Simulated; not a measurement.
# HoPt6, PBE: a self-consistent calculation at fixed positions

Program: an electronic-structure code (development build), plane waves with its own PAW datasets. The cell is a crystal's, with a point defect. It was generated, and needn't be a real material.

## Input

Lengths are in Å, energies in eV and positions fractional. Keys for the starting density, mixing and convergence are left out.

```yaml
crystal:
  lattice:
    - [8.050475, -0.10099, -0.140573]
    - [-0.050495, 4.092099, 0.032826]
    - [-0.070287, 0.032826, 4.156738]
  atoms:
    - { symbol: Ho, position: [0.995147, 0.986875, 0.975326], spin: 4.0 }
    - { symbol: Pt, position: [0.030064, 0.479468, 0.491795] }
    - { symbol: Pt, position: [0.490214, 0.529676, 0.452958] }
    - { symbol: Pt, position: [0.257066, 0.98149, 0.392002] }
    - { symbol: Pt, position: [0.779374, 0.906571, 0.435716] }
    - { symbol: Pt, position: [0.250928, 0.504432, 3.3e-05] }
    - { symbol: Pt, position: [0.737582, 0.46146, 0.036466] }
kpoints:
  mp_grid: { grid: [3, 5, 4], shift: [0.0, 0.5, 0.5] }
magnetization:
  spin_polarized: true
scf:
  occupations: { method: fermi_dirac, width: 0.0365 }
hamiltonian:
  pseudopotentials: { kind: paw }
  xc: pbe
basis:
  ecutwfc: 420
```

## Result

- Free energy: -86457.7702 eV per cell, -12351.1100 eV per atom (its zero depends on the PAW datasets)
- Energy extrapolated to zero smearing: -86457.7546 eV per cell
- Valence electrons: 129
- k-points at the start of the run: 30
- Spin: collinear
- Total spin moment of the cell: about 4.0 μB

Electrons near each atom are the smooth valence density's integral over a sphere (radii in Å: Ho 1.40, Pt 1.40). The spheres may overlap, only waves up to 11 Å⁻¹ are summed, and the values aren't ionic charges. The spin moments are the program's own, from other spheres that don't overlap.

| Atom | Electrons | Spin moment, μB |
|---|---|---|
| Ho 1 | 19.18 | 3.83 |
| Pt 2 | 17.05 | 0.03 |
| Pt 3 | 16.79 | 0.01 |
| Pt 4 | 17.01 | 0.03 |
| Pt 5 | 17.02 | 0.04 |
| Pt 6 | 17.01 | 0.03 |
| Pt 7 | 16.89 | 0.03 |

Long-wave Fourier components of the smooth valence density, as its integral over the cell times exp(-iG·r), in electrons:

| h k l | d, Å | Re | Im |
|---|---|---|---|
| 1 0 0 | 8.045 | 20.0 | -3.87 |
| 0 0 1 | 4.154 | -6.85 | -19.2 |
| 0 1 0 | 4.091 | -12.6 | 8.29 |
| 2 0 0 | 4.023 | -10.7 | 1.79 |
| 1 0 -1 | 3.744 | 12.6 | -3.47 |
| 1 -1 0 | 3.683 | 19.9 | 3.00 |
| 1 0 1 | 3.641 | 11.3 | 6.60 |
| 1 1 0 | 3.611 | 15.2 | 0.54 |
| 2 0 -1 | 2.940 | -12.1 | -13.7 |
| 0 1 1 | 2.937 | -0.55 | -10.1 |
| 2 -1 0 | 2.904 | -1.33 | 11.6 |
| 0 1 -1 | 2.893 | -6.10 | -5.77 |
| 2 0 1 | 2.842 | -8.20 | 8.86 |
| 2 1 0 | 2.834 | -7.85 | 6.05 |

This state isn't known to be the ground state. An open f shell has many self-consistent states, and a run often ends in a higher one.
